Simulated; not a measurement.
# Ti4Se10, r2SCAN +U: a self-consistent calculation at fixed positions

Program: an electronic-structure code (development build), plane waves with its own PAW datasets. The cell is a known structure type with other elements put in, at an estimated volume. It was generated, and needn't be a real material.

## Input

Lengths are in Å, energies in eV and positions fractional. Keys for the starting density, mixing and convergence are left out.

```yaml
crystal:
  lattice:
    - [5.283065, 0.0, 0.0]
    - [0.0, 5.283065, 0.0]
    - [0.0, 0.0, 10.31908]
  atoms:
    - { symbol: Ti, position: [0.25, 0.25, 0.3509] }
    - { symbol: Ti, position: [0.25, 0.25, 0.8509] }
    - { symbol: Ti, position: [0.75, 0.75, 0.6491] }
    - { symbol: Ti, position: [0.75, 0.75, 0.1491] }
    - { symbol: Se, position: [0.25, 0.50693, 0.10307] }
    - { symbol: Se, position: [0.99307, 0.25, 0.60307] }
    - { symbol: Se, position: [0.25, 0.99307, 0.10307] }
    - { symbol: Se, position: [0.50693, 0.25, 0.60307] }
    - { symbol: Se, position: [0.75, 0.49307, 0.89693] }
    - { symbol: Se, position: [0.49307, 0.75, 0.39693] }
    - { symbol: Se, position: [0.75, 0.00693, 0.89693] }
    - { symbol: Se, position: [0.00693, 0.75, 0.39693] }
    - { symbol: Se, position: [0.75, 0.25, 0.25] }
    - { symbol: Se, position: [0.25, 0.75, 0.75] }
kpoints:
  mp_grid: { grid: [4, 4, 2], shift: [0.5, 0.5, 0.0] }
magnetization:
  spin_polarized: false
scf:
  occupations: { method: fermi_dirac }
  lower_state_search: "off"
hamiltonian:
  pseudopotentials: { kind: paw }
  xc: r2scan
  hubbard:
    projectors: all-electron-ortho-atomic
    sites: [{ species: Ti, l: d, u_eff: 3.77 }]
basis:
  ecutwfc: 500
```

## Result

- Free energy: -64793.0579 eV per cell, -4628.0756 eV per atom (its zero depends on the PAW datasets)
- Energy extrapolated to zero smearing: -64792.9793 eV per cell
- Valence electrons: 208
- k-points at the start of the run: 6
- Spin: not polarised

Electrons near each atom are the smooth valence density's integral over a sphere (radii in Å: Ti 1.40, Se 1.40). The spheres may overlap, only waves up to 11 Å⁻¹ are summed, and the values aren't ionic charges.

| Atom | Electrons |
|---|---|
| Ti 1 | 10.34 |
| Ti 2 | 10.34 |
| Ti 3 | 10.34 |
| Ti 4 | 10.34 |
| Se 5 | 15.05 |
| Se 6 | 15.05 |
| Se 7 | 15.05 |
| Se 8 | 15.05 |
| Se 9 | 15.05 |
| Se 10 | 15.05 |
| Se 11 | 15.05 |
| Se 12 | 15.05 |
| Se 13 | 15.05 |
| Se 14 | 15.05 |

Eigenvalues of the Hubbard occupation matrices (for one spin):

- Ti 1 3d: 0.19 0.20 0.20 0.25 0.39
- Ti 2 3d: 0.19 0.20 0.20 0.25 0.39
- Ti 3 3d: 0.19 0.20 0.20 0.25 0.39
- Ti 4 3d: 0.19 0.20 0.20 0.25 0.39

Long-wave Fourier components of the smooth valence density, as its integral over the cell times exp(-iG·r), in electrons:

| h k l | d, Å | Re | Im |
|---|---|---|---|
| 0 0 2 | 5.160 | -9.29 | 0.00 |
| 0 1 1 | 4.703 | 6.74 | 0.00 |
| 0 1 -1 | 4.703 | -6.74 | 0.00 |
| 1 0 1 | 4.703 | -6.74 | 0.00 |
| 1 0 -1 | 4.703 | 6.74 | 0.00 |
| 1 1 0 | 3.736 | -3.95 | 0.00 |
| 1 -1 0 | 3.736 | 3.95 | 0.00 |
| 0 1 2 | 3.691 | -13.6 | 0.00 |
| 0 1 -2 | 3.691 | 13.6 | 0.00 |
| 1 0 2 | 3.691 | -13.6 | 0.00 |
| 1 0 -2 | 3.691 | 13.6 | 0.00 |
| 1 1 2 | 3.026 | -12.3 | 0.00 |
| 1 1 -2 | 3.026 | -12.3 | 0.00 |
| 1 -1 2 | 3.026 | 12.3 | 0.00 |

This state isn't known to be the ground state.
